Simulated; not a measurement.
# O4Sc2Mn2, PBE: a self-consistent calculation at fixed positions

Program: an electronic-structure code (development build), plane waves with its own PAW datasets. The cell is a known structure type with other elements put in, then strained and with its atoms displaced. It was generated, and needn't be a real material.

## Input

Lengths are in Å, energies in eV and positions fractional. Keys for the starting density, mixing and convergence are left out.

```yaml
crystal:
  lattice:
    - [2.905913, 0.079288, -0.071251]
    - [0.175771, 6.083892, -0.19326]
    - [-0.11925, -0.145906, 4.59032]
  atoms:
    - { symbol: O, position: [0.258124, 0.170898, 0.74735] }
    - { symbol: O, position: [0.739549, 0.834244, 0.250049] }
    - { symbol: Sc, position: [0.261557, 0.138123, 0.253575] }
    - { symbol: Sc, position: [0.750289, 0.86948, 0.751247] }
    - { symbol: O, position: [0.25322, 0.576894, 0.749352] }
    - { symbol: O, position: [0.762866, 0.420815, 0.252883] }
    - { symbol: Mn, position: [0.243826, 0.624814, 0.250981] }
    - { symbol: Mn, position: [0.757116, 0.368799, 0.750102] }
kpoints:
  mp_grid: { grid: [6, 3, 4], shift: [0.0, 0.5, 0.0] }
magnetization:
  spin_polarized: false
scf:
  occupations: { method: fermi_dirac }
  lower_state_search: "off"
hamiltonian:
  pseudopotentials: { kind: paw }
  xc: pbe
basis:
  ecutwfc: 420
```

## Result

- Free energy: -14341.9206 eV per cell, -1792.7401 eV per atom (its zero depends on the PAW datasets)
- Energy extrapolated to zero smearing: -14341.7719 eV per cell
- Valence electrons: 76
- k-points at the start of the run: 38
- Spin: not polarised

Electrons near each atom are the smooth valence density's integral over a sphere (radii in Å: O 0.95, Sc 1.40, Mn 1.40). The spheres may overlap, only waves up to 11 Å⁻¹ are summed, and the values aren't ionic charges.

| Atom | Electrons |
|---|---|
| O 1 | 5.79 |
| O 2 | 5.76 |
| Sc 3 | 9.88 |
| Sc 4 | 9.84 |
| O 5 | 5.73 |
| O 6 | 5.75 |
| Mn 7 | 15.48 |
| Mn 8 | 15.62 |

Long-wave Fourier components of the smooth valence density, as its integral over the cell times exp(-iG·r), in electrons:

| h k l | d, Å | Re | Im |
|---|---|---|---|
| 0 1 0 | 6.068 | -10.7 | -0.83 |
| 0 0 1 | 4.580 | -0.42 | 0.00 |
| 0 1 -1 | 3.768 | -9.56 | -0.21 |
| 0 1 1 | 3.552 | 9.52 | 0.64 |
| 0 2 0 | 3.034 | -2.04 | 0.26 |
| 1 0 0 | 2.900 | 0.16 | 0.00 |
| 1 1 0 | 2.673 | 0.87 | 0.69 |
| 0 2 -1 | 2.604 | 16.6 | 0.60 |
| 1 -1 0 | 2.563 | -3.50 | 0.61 |
| 1 0 -1 | 2.505 | 13.7 | 0.12 |
| 0 2 1 | 2.461 | -15.7 | -0.12 |
| 1 0 1 | 2.399 | -13.1 | 0.34 |
| 1 1 -1 | 2.384 | -2.98 | -0.77 |
| 0 0 2 | 2.290 | -41.1 | 0.40 |

This state isn't known to be the ground state.
